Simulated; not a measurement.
# Sr2F2Cl2, r2SCAN: a self-consistent calculation at fixed positions

Program: an electronic-structure code (development build), plane waves with its own PAW datasets. The cell matches entry 9013892 of the Crystallography Open Database, at 0.982 times its volume per atom.

## Input

Lengths are in Å, energies in eV and positions fractional. Keys for the starting density, mixing and convergence are left out.

```yaml
crystal:
  lattice:
    - [4.100634, 0.0, 0.0]
    - [0.0, 4.100634, 0.0]
    - [0.0, 0.0, 6.915291]
  atoms:
    - { symbol: Sr, position: [0.25, 0.25, 0.2015] }
    - { symbol: Sr, position: [0.75, 0.75, 0.7985] }
    - { symbol: F, position: [0.75, 0.25, 0.0] }
    - { symbol: F, position: [0.25, 0.75, 0.0] }
    - { symbol: Cl, position: [0.25, 0.25, 0.6429] }
    - { symbol: Cl, position: [0.75, 0.75, 0.3571] }
kpoints:
  mp_grid: { grid: [5, 5, 3], shift: [0.5, 0.5, 0.0] }
magnetization:
  spin_polarized: false
scf:
  occupations: { method: fermi_dirac, width: 0.032 }
  lower_state_search: "off"
hamiltonian:
  pseudopotentials: { kind: paw }
  xc: r2scan
basis:
  ecutwfc: 500
```

## Result

- Free energy: -10912.6322 eV per cell, -1818.7720 eV per atom (its zero depends on the PAW datasets)
- Energy extrapolated to zero smearing: -10912.6322 eV per cell
- Valence electrons: 48
- k-points at the start of the run: 12
- Spin: not polarised

Electrons near each atom are the smooth valence density's integral over a sphere (radii in Å: Sr 1.40, F 0.96, Cl 1.28). The spheres may overlap, only waves up to 11 Å⁻¹ are summed, and the values aren't ionic charges.

| Atom | Electrons |
|---|---|
| Sr 1 | 8.02 |
| Sr 2 | 8.02 |
| F 3 | 6.76 |
| F 4 | 6.76 |
| Cl 5 | 6.28 |
| Cl 6 | 6.28 |

Long-wave Fourier components of the smooth valence density, as its integral over the cell times exp(-iG·r), in electrons:

| h k l | d, Å | Re | Im |
|---|---|---|---|
| 0 0 1 | 6.915 | 10.7 | 0.00 |
| 0 1 1 | 3.527 | -3.69 | 0.00 |
| 0 1 -1 | 3.527 | 3.69 | 0.00 |
| 1 0 1 | 3.527 | -3.69 | 0.00 |
| 1 0 -1 | 3.527 | 3.69 | 0.00 |
| 0 0 2 | 3.458 | 1.14 | 0.00 |
| 1 1 0 | 2.900 | -4.79 | 0.00 |
| 1 -1 0 | 2.900 | 4.79 | 0.00 |
| 1 1 1 | 2.674 | 11.7 | 0.00 |
| 1 1 -1 | 2.674 | 11.7 | 0.00 |
| 1 -1 1 | 2.674 | -11.7 | 0.00 |
| 1 -1 -1 | 2.674 | -11.7 | 0.00 |
| 0 1 2 | 2.643 | -10.1 | 0.00 |
| 0 1 -2 | 2.643 | 10.1 | 0.00 |

This state isn't known to be the ground state.
